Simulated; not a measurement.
# Zr4Te4Ge4, a composed functional: a self-consistent calculation at fixed positions

Program: an electronic-structure code (development build), plane waves with its own PAW datasets. The cell is disordered. It was generated, and needn't be a real material.

## Input

Lengths are in Å, energies in eV and positions fractional. Keys for the starting density, mixing and convergence are left out.

```yaml
crystal:
  lattice:
    - [8.242125, -0.179109, 0.493047]
    - [-1.099982, 6.806352, -0.965665]
    - [0.081453, -0.205909, 4.721406]
  atoms:
    - { symbol: Zr, position: [0.860314, 0.018231, 0.963397] }
    - { symbol: Zr, position: [0.444843, 0.108533, 0.677125] }
    - { symbol: Zr, position: [0.95781, 0.504649, 0.124341] }
    - { symbol: Zr, position: [0.098323, 0.940609, 0.409919] }
    - { symbol: Te, position: [0.623191, 0.280177, 0.197364] }
    - { symbol: Te, position: [0.361789, 0.464139, 0.508411] }
    - { symbol: Te, position: [0.626267, 0.76626, 0.547585] }
    - { symbol: Te, position: [0.224612, 0.758426, 0.843873] }
    - { symbol: Ge, position: [0.497786, 0.902867, 0.114107] }
    - { symbol: Ge, position: [0.530228, 0.552451, 0.975181] }
    - { symbol: Ge, position: [0.04586, 0.33218, 0.565503] }
    - { symbol: Ge, position: [0.770503, 0.482464, 0.646736] }
kpoints:
  mp_grid: { grid: [3, 3, 4], shift: [0.0, 0.0, 0.0] }
magnetization:
  spin_polarized: false
scf:
  occupations: { method: fermi_dirac }
  lower_state_search: "off"
hamiltonian:
  pseudopotentials: { kind: paw }
  xc:
    exchange: { pbe: { weight: 1.0, kappa: 0.702, mu: 0.2097 } }
    correlation: pbesol
basis:
  ecutwfc: 420
```

## Result

- Free energy: -61821.8173 eV per cell, -5151.8181 eV per atom (its zero depends on the PAW datasets)
- Energy extrapolated to zero smearing: -61821.6583 eV per cell
- Valence electrons: 168
- k-points at the start of the run: 19
- Spin: not polarised

Electrons near each atom are the smooth valence density's integral over a sphere (radii in Å: Zr 1.40, Te 1.40, Ge 1.40). The spheres may overlap, only waves up to 11 Å⁻¹ are summed, and the values aren't ionic charges.

| Atom | Electrons |
|---|---|
| Zr 1 | 9.95 |
| Zr 2 | 10.16 |
| Zr 3 | 10.08 |
| Zr 4 | 10.05 |
| Te 5 | 14.53 |
| Te 6 | 14.45 |
| Te 7 | 14.39 |
| Te 8 | 14.36 |
| Ge 9 | 13.33 |
| Ge 10 | 13.33 |
| Ge 11 | 13.13 |
| Ge 12 | 13.25 |

Long-wave Fourier components of the smooth valence density, as its integral over the cell times exp(-iG·r), in electrons:

| h k l | d, Å | Re | Im |
|---|---|---|---|
| 1 0 0 | 8.105 | -23.7 | 7.85 |
| 0 1 0 | 6.736 | -17.5 | 6.43 |
| 1 -1 0 | 5.698 | -8.66 | 2.09 |
| 1 1 0 | 4.782 | 8.72 | -16.3 |
| 0 0 1 | 4.641 | -7.45 | 10.1 |
| 0 1 -1 | 4.174 | 20.1 | 19.0 |
| 1 0 1 | 4.108 | -0.88 | 11.3 |
| 2 0 0 | 4.052 | 21.4 | -13.1 |
| 1 -1 1 | 3.960 | -22.1 | 0.39 |
| 1 0 -1 | 3.952 | -15.4 | 4.15 |
| 2 -1 0 | 3.779 | -3.21 | 5.15 |
| 0 1 1 | 3.546 | 2.56 | 3.36 |
| 1 1 -1 | 3.503 | 9.60 | 8.10 |
| 0 2 0 | 3.368 | 15.3 | 22.1 |

This state isn't known to be the ground state.
